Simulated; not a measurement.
# Ni2Ga4Nd2, PBE +U: a self-consistent calculation at fixed positions

Program: an electronic-structure code (development build), plane waves with its own PAW datasets. The cell is strained, with displaced atoms. It was generated, and needn't be a real material.

## Input

Lengths are in Å, energies in eV and positions fractional. Keys for the starting density, mixing and convergence are left out.

```yaml
crystal:
  lattice:
    - [4.21937, 0.007312, -0.031385]
    - [2.094367, -8.865613, 0.015816]
    - [0.030943, 0.014829, -4.292294]
  atoms:
    - { symbol: Ni, position: [0.37308, 0.166024, 0.493051], spin: 2.0 }
    - { symbol: Ni, position: [0.545679, 0.845548, 0.528589], spin: 2.0 }
    - { symbol: Ga, position: [0.95789, 0.004703, 0.48464], spin: 0.0 }
    - { symbol: Nd, position: [0.104358, 0.752552, 0.994605], spin: 3.0 }
    - { symbol: Nd, position: [0.860133, 0.27494, 0.022412], spin: 3.0 }
    - { symbol: Ga, position: [0.230197, 0.430613, 0.480074], spin: 0.0 }
    - { symbol: Ga, position: [0.758869, 0.580999, 0.498543], spin: 0.0 }
    - { symbol: Ga, position: [0.452205, 0.019118, 0.954826], spin: 0.0 }
kpoints:
  mp_grid: { grid: [5, 2, 4], shift: [0.0, 0.0, 0.5] }
magnetization:
  spin_polarized: true
scf:
  occupations: { method: fermi_dirac, width: 0.0799 }
hamiltonian:
  pseudopotentials: { kind: paw }
  xc: pbe
  hubbard:
    projectors: all-electron-ortho-atomic
    sites:
      - { species: Nd, l: f, u_eff: 3.18 }
      - { species: Ni, l: d, u_eff: 3.32 }
basis:
  ecutwfc: 420
```

## Result

- Free energy: -41472.7473 eV per cell, -5184.0934 eV per atom (its zero depends on the PAW datasets)
- Energy extrapolated to zero smearing: -41472.6883 eV per cell
- Valence electrons: 116
- k-points at the start of the run: 20
- Spin: collinear
- Total spin moment of the cell: about 6.6 μB

Electrons near each atom are the smooth valence density's integral over a sphere (radii in Å: Ni 1.38, Ga 1.40, Nd 1.40). The spheres may overlap, only waves up to 11 Å⁻¹ are summed, and the values aren't ionic charges. The spin moments are the program's own, from other spheres that don't overlap.

| Atom | Electrons | Spin moment, μB |
|---|---|---|
| Ni 1 | 17.81 | 0.00 |
| Ni 2 | 17.77 | 0.00 |
| Ga 3 | 12.17 | 0.00 |
| Nd 4 | 11.47 | 3.08 |
| Nd 5 | 11.46 | 3.08 |
| Ga 6 | 12.31 | 0.00 |
| Ga 7 | 12.27 | 0.00 |
| Ga 8 | 12.18 | 0.00 |

Long-wave Fourier components of the smooth valence density, as its integral over the cell times exp(-iG·r), in electrons:

| h k l | d, Å | Re | Im |
|---|---|---|---|
| 0 1 0 | 8.869 | 19.4 | -1.57 |
| 0 2 0 | 4.434 | 1.84 | 0.09 |
| 0 0 1 | 4.292 | -34.3 | 1.65 |
| 1 0 0 | 4.108 | -10.8 | -5.55 |
| 1 1 0 | 4.101 | -26.9 | -5.13 |
| 0 1 -1 | 3.874 | 5.11 | -5.14 |
| 0 1 1 | 3.853 | -3.87 | 3.87 |
| 1 -1 0 | 3.440 | -3.92 | -3.03 |
| 1 2 0 | 3.429 | 1.61 | 0.99 |
| 0 2 -1 | 3.095 | -11.3 | -0.03 |
| 0 2 1 | 3.073 | -13.6 | 1.73 |
| 1 0 1 | 2.991 | 12.6 | -3.90 |
| 1 1 1 | 2.984 | 26.5 | -2.72 |
| 0 3 0 | 2.956 | -9.78 | -1.39 |

This state isn't known to be the ground state. An open f shell has many self-consistent states, and a run often ends in a higher one.
